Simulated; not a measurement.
# Sr4Fe2F2O6, r2SCAN: a self-consistent calculation at fixed positions

Program: an electronic-structure code (development build), plane waves with its own PAW datasets. The cell is strained, with displaced atoms. It was generated, and needn't be a real material.

## Input

Lengths are in Å, energies in eV and positions fractional. Keys for the starting density, mixing and convergence are left out.

```yaml
crystal:
  lattice:
    - [3.914189, 0.01607, 0.049019]
    - [0.01607, 3.95242, 0.022538]
    - [0.167029, 0.076796, 13.067613]
  atoms:
    - { symbol: Sr, position: [0.252552, 0.262018, 0.108154] }
    - { symbol: Sr, position: [0.761177, 0.75242, 0.889743] }
    - { symbol: Sr, position: [0.257904, 0.306545, 0.393323] }
    - { symbol: Sr, position: [0.730758, 0.727526, 0.603951] }
    - { symbol: Fe, position: [0.796976, 0.667464, 0.288989] }
    - { symbol: Fe, position: [0.304143, 0.246735, 0.719057] }
    - { symbol: F, position: [0.719701, 0.787406, 0.063224] }
    - { symbol: F, position: [0.278064, 0.291499, 0.958812] }
    - { symbol: O, position: [0.243966, 0.795741, 0.248428] }
    - { symbol: O, position: [0.748184, 0.249204, 0.254853] }
    - { symbol: O, position: [0.81694, 0.225824, 0.731981] }
    - { symbol: O, position: [0.244173, 0.746895, 0.763748] }
    - { symbol: O, position: [0.723424, 0.742645, 0.420249] }
    - { symbol: O, position: [0.262027, 0.169531, 0.570545] }
kpoints:
  mp_grid: { grid: [5, 5, 2], shift: [0.5, 0.5, 0.0] }
magnetization:
  spin_polarized: false
scf:
  occupations: { method: fermi_dirac }
  lower_state_search: "off"
hamiltonian:
  pseudopotentials: { kind: paw }
  xc: r2scan
basis:
  ecutwfc: 500
```

## Result

- Free energy: -28234.2510 eV per cell, -2016.7322 eV per atom (its zero depends on the PAW datasets)
- Energy extrapolated to zero smearing: -28234.0975 eV per cell
- Valence electrons: 122
- k-points at the start of the run: 26
- Spin: not polarised

Electrons near each atom are the smooth valence density's integral over a sphere (radii in Å: Sr 1.40, Fe 1.40, F 0.96, O 0.95). The spheres may overlap, only waves up to 11 Å⁻¹ are summed, and the values aren't ionic charges.

| Atom | Electrons |
|---|---|
| Sr 1 | 8.30 |
| Sr 2 | 8.06 |
| Sr 3 | 8.14 |
| Sr 4 | 8.09 |
| Fe 5 | 16.90 |
| Fe 6 | 16.01 |
| F 7 | 6.73 |
| F 8 | 6.81 |
| O 9 | 5.63 |
| O 10 | 5.71 |
| O 11 | 5.68 |
| O 12 | 5.65 |
| O 13 | 5.72 |
| O 14 | 5.63 |

Long-wave Fourier components of the smooth valence density, as its integral over the cell times exp(-iG·r), in electrons:

| h k l | d, Å | Re | Im |
|---|---|---|---|
| 0 0 1 | 13.064 | -5.01 | -1.12 |
| 0 0 2 | 6.532 | -24.9 | 0.20 |
| 0 0 3 | 4.355 | 21.2 | -2.41 |
| 0 1 0 | 3.952 | -5.15 | -0.80 |
| 1 0 0 | 3.913 | -2.36 | -0.47 |
| 0 1 1 | 3.795 | 17.5 | 6.96 |
| 1 0 1 | 3.775 | 17.3 | -7.09 |
| 0 1 -1 | 3.771 | -15.3 | -6.79 |
| 1 0 -1 | 3.723 | -17.8 | 3.05 |
| 0 1 2 | 3.399 | -8.78 | -6.45 |
| 1 0 2 | 3.395 | -13.5 | 2.89 |
| 0 1 -2 | 3.364 | 15.5 | 8.60 |
| 1 0 -2 | 3.320 | 5.07 | -4.08 |
| 0 0 4 | 3.266 | 14.8 | -3.22 |

This state isn't known to be the ground state.
